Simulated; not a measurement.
# As4O12Ba12B4, r2SCAN: a self-consistent calculation at fixed positions

Program: an electronic-structure code (development build), plane waves with its own PAW datasets. The cell is a slab in vacuum. It was generated, and needn't be a real material.

## Input

Lengths are in Å, energies in eV and positions fractional. Keys for the starting density, mixing and convergence are left out.

```yaml
crystal:
  lattice:
    - [5.67358, 0.0, 0.0]
    - [-0.045552, -13.605395, 0.0]
    - [0.0, 0.0, 24.90823949]
  atoms:
    - { symbol: As, position: [0.602394, 0.013614, 0.4650779] }
    - { symbol: As, position: [0.12491, 0.032538, 0.65002799] }
    - { symbol: As, position: [0.609021, 0.515016, 0.4652971] }
    - { symbol: As, position: [0.120446, 0.531934, 0.65129779] }
    - { symbol: O, position: [0.108259, 0.26535, 0.4738553] }
    - { symbol: O, position: [0.623078, 0.284604, 0.65874746] }
    - { symbol: O, position: [0.316198, 0.755719, 0.37780651] }
    - { symbol: O, position: [0.83577, 0.773826, 0.56174123] }
    - { symbol: O, position: [0.819095, 0.254807, 0.36789162] }
    - { symbol: O, position: [0.336592, 0.274787, 0.55534999] }
    - { symbol: O, position: [0.104543, 0.76413, 0.45636156] }
    - { symbol: O, position: [0.620251, 0.784145, 0.64377296] }
    - { symbol: O, position: [0.383203, 0.255162, 0.36809907] }
    - { symbol: O, position: [0.898325, 0.27532, 0.55424694] }
    - { symbol: O, position: [0.881953, 0.75521, 0.37702991] }
    - { symbol: O, position: [0.396862, 0.775561, 0.56208099] }
    - { symbol: Ba, position: [0.107743, 0.108573, 0.40267476] }
    - { symbol: Ba, position: [0.621682, 0.127683, 0.58924615] }
    - { symbol: Ba, position: [0.598436, 0.601987, 0.34125254] }
    - { symbol: Ba, position: [0.111285, 0.619816, 0.52649542] }
    - { symbol: Ba, position: [0.107761, 0.409176, 0.4044816] }
    - { symbol: Ba, position: [0.616715, 0.426137, 0.58907627] }
    - { symbol: Ba, position: [0.596324, 0.902236, 0.34141851] }
    - { symbol: Ba, position: [0.118293, 0.9211, 0.52765327] }
    - { symbol: B, position: [0.099397, 0.756335, 0.40256203] }
    - { symbol: B, position: [0.618293, 0.775623, 0.58850635] }
    - { symbol: B, position: [0.596689, 0.252102, 0.34267499] }
    - { symbol: B, position: [0.110561, 0.271108, 0.52828582] }
    - { symbol: Ba, position: [0.60631, 0.266895, 0.4646669] }
    - { symbol: Ba, position: [0.123013, 0.282213, 0.65091654] }
    - { symbol: Ba, position: [0.602771, 0.763605, 0.46411029] }
    - { symbol: Ba, position: [0.125342, 0.782035, 0.65077014] }
kpoints:
  mp_grid: { grid: [3, 2, 1], shift: [0.5, 0.5, 0.0] }
magnetization:
  spin_polarized: false
scf:
  occupations: { method: cold, width: 0.2438 }
  lower_state_search: "off"
hamiltonian:
  pseudopotentials: { kind: paw }
  xc: r2scan
efield:
  axis: 3
  dipole_correction: true
basis:
  ecutwfc: 500
```

## Result

- Free energy: -98515.7971 eV per cell, -3078.6187 eV per atom (its zero depends on the PAW datasets)
- Energy extrapolated to zero smearing: -98515.7935 eV per cell
- Valence electrons: 264
- k-points at the start of the run: 3
- Spin: not polarised

Electrons near each atom are the smooth valence density's integral over a sphere (radii in Å: As 1.40, O 0.95, Ba 1.40, B 1.15). The spheres may overlap, only waves up to 11 Å⁻¹ are summed, and the values aren't ionic charges.

| Atom | Electrons |
|---|---|
| As 1 | 14.06 |
| As 2 | 13.85 |
| As 3 | 14.08 |
| As 4 | 13.85 |
| O 5 | 5.91 |
| O 6 | 5.53 |
| O 7 | 5.87 |
| O 8 | 5.86 |
| O 9 | 5.79 |
| O 10 | 5.83 |
| O 11 | 5.92 |
| O 12 | 5.81 |
| O 13 | 5.84 |
| O 14 | 5.90 |
| O 15 | 5.85 |
| O 16 | 5.86 |
| Ba 17 | 7.33 |
| Ba 18 | 7.36 |
| Ba 19 | 7.31 |
| Ba 20 | 7.36 |
| Ba 21 | 7.34 |
| Ba 22 | 7.38 |
| Ba 23 | 7.31 |
| Ba 24 | 7.36 |
| B 25 | 5.44 |
| B 26 | 5.07 |
| B 27 | 4.08 |
| B 28 | 5.20 |
| Ba 29 | 7.41 |
| Ba 30 | 7.36 |
| Ba 31 | 7.42 |
| Ba 32 | 7.33 |

Long-wave Fourier components of the smooth valence density, as its integral over the cell times exp(-iG·r), in electrons:

| h k l | d, Å | Re | Im |
|---|---|---|---|
| 0 0 1 | 24.908 | -207 | 12.1 |
| 0 1 0 | 13.605 | -1.04 | -0.20 |
| 0 0 2 | 12.454 | 80.0 | -10.5 |
| 0 1 1 | 11.940 | 5.71 | -0.12 |
| 0 1 -1 | 11.940 | -4.43 | 0.98 |
| 0 1 2 | 9.187 | -4.37 | 0.05 |
| 0 1 -2 | 9.187 | 4.58 | -0.70 |
| 0 0 3 | 8.303 | 25.2 | -6.20 |
| 0 1 3 | 7.087 | -1.19 | -0.79 |
| 0 1 -3 | 7.087 | 0.46 | -1.51 |
| 0 2 0 | 6.803 | -34.9 | 6.99 |
| 0 2 1 | 6.562 | 26.9 | 1.46 |
| 0 2 -1 | 6.562 | 29.5 | -14.1 |
| 0 0 4 | 6.227 | -50.8 | 24.2 |

This state isn't known to be the ground state.
